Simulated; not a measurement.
# Ba2Tb2F12, r2SCAN: a self-consistent calculation at fixed positions

Program: an electronic-structure code (development build), plane waves with its own PAW datasets. The cell matches entry 2006096 of the Crystallography Open Database, at 1.029 times its volume per atom.

## Input

Lengths are in Å, energies in eV and positions fractional. Keys for the starting density, mixing and convergence are left out.

```yaml
crystal:
  lattice:
    - [3.918193, 5.812415, 0.0]
    - [3.918193, -5.812415, 0.0]
    - [0.0, 0.0, -5.577051]
  atoms:
    - { symbol: Ba, position: [0.25, 0.75, 0.55642] }
    - { symbol: Ba, position: [0.75, 0.25, 0.44358] }
    - { symbol: Tb, position: [0.25, 0.25, 0.0] }
    - { symbol: Tb, position: [0.75, 0.75, 0.0] }
    - { symbol: F, position: [0.43, 0.57, 0.8443] }
    - { symbol: F, position: [0.07, 0.93, 0.8443] }
    - { symbol: F, position: [0.57, 0.43, 0.1557] }
    - { symbol: F, position: [0.93, 0.07, 0.1557] }
    - { symbol: F, position: [0.6779, 0.9341, 0.7459] }
    - { symbol: F, position: [0.8221, 0.5659, 0.7459] }
    - { symbol: F, position: [0.9341, 0.6779, 0.2541] }
    - { symbol: F, position: [0.5659, 0.8221, 0.2541] }
    - { symbol: F, position: [0.3221, 0.0659, 0.2541] }
    - { symbol: F, position: [0.1779, 0.4341, 0.2541] }
    - { symbol: F, position: [0.0659, 0.3221, 0.7459] }
    - { symbol: F, position: [0.4341, 0.1779, 0.7459] }
kpoints:
  mp_grid: { grid: [3, 3, 3], shift: [0.5, 0.5, 0.0] }
magnetization:
  spin_polarized: false
scf:
  occupations: { method: gaussian, width: 0.0242 }
  lower_state_search: standard
hamiltonian:
  pseudopotentials: { kind: paw }
  xc: r2scan
basis:
  ecutwfc: 500
```

## Result

- Free energy: -41572.5926 eV per cell, -2598.2870 eV per atom (its zero depends on the PAW datasets)
- Energy extrapolated to zero smearing: -41572.5892 eV per cell
- Valence electrons: 142
- k-points at the start of the run: 14 (the crystal's symmetry wasn't imposed)
- Spin: not polarised

Electrons near each atom are the smooth valence density's integral over a sphere (radii in Å: Ba 1.40, Tb 1.40, F 0.96). The spheres may overlap, only waves up to 11 Å⁻¹ are summed, and the values aren't ionic charges.

| Atom | Electrons |
|---|---|
| Ba 1 | 7.32 |
| Ba 2 | 7.32 |
| Tb 3 | 16.95 |
| Tb 4 | 16.95 |
| F 5 | 6.75 |
| F 6 | 6.75 |
| F 7 | 6.75 |
| F 8 | 6.75 |
| F 9 | 6.72 |
| F 10 | 6.72 |
| F 11 | 6.72 |
| F 12 | 6.72 |
| F 13 | 6.72 |
| F 14 | 6.72 |
| F 15 | 6.72 |
| F 16 | 6.72 |

Long-wave Fourier components of the smooth valence density, as its integral over the cell times exp(-iG·r), in electrons:

| h k l | d, Å | Re | Im |
|---|---|---|---|
| 0 1 0 | 6.498 | -0.03 | 0.00 |
| 1 0 0 | 6.498 | 0.03 | 0.00 |
| 1 -1 0 | 5.812 | 32.6 | 0.00 |
| 0 0 1 | 5.577 | 31.9 | 0.00 |
| 0 1 1 | 4.232 | -0.21 | 0.00 |
| 0 1 -1 | 4.232 | 0.19 | 0.00 |
| 1 0 1 | 4.232 | 0.21 | 0.00 |
| 1 0 -1 | 4.232 | -0.19 | 0.00 |
| 1 -1 1 | 4.024 | 46.0 | 0.00 |
| 1 -1 -1 | 4.024 | 46.0 | 0.00 |
| 1 1 0 | 3.918 | -29.7 | 0.00 |
| 1 -2 0 | 3.474 | -0.04 | 0.00 |
| 2 -1 0 | 3.474 | 0.04 | 0.00 |
| 0 2 0 | 3.249 | -16.0 | 0.00 |

This state isn't known to be the ground state.
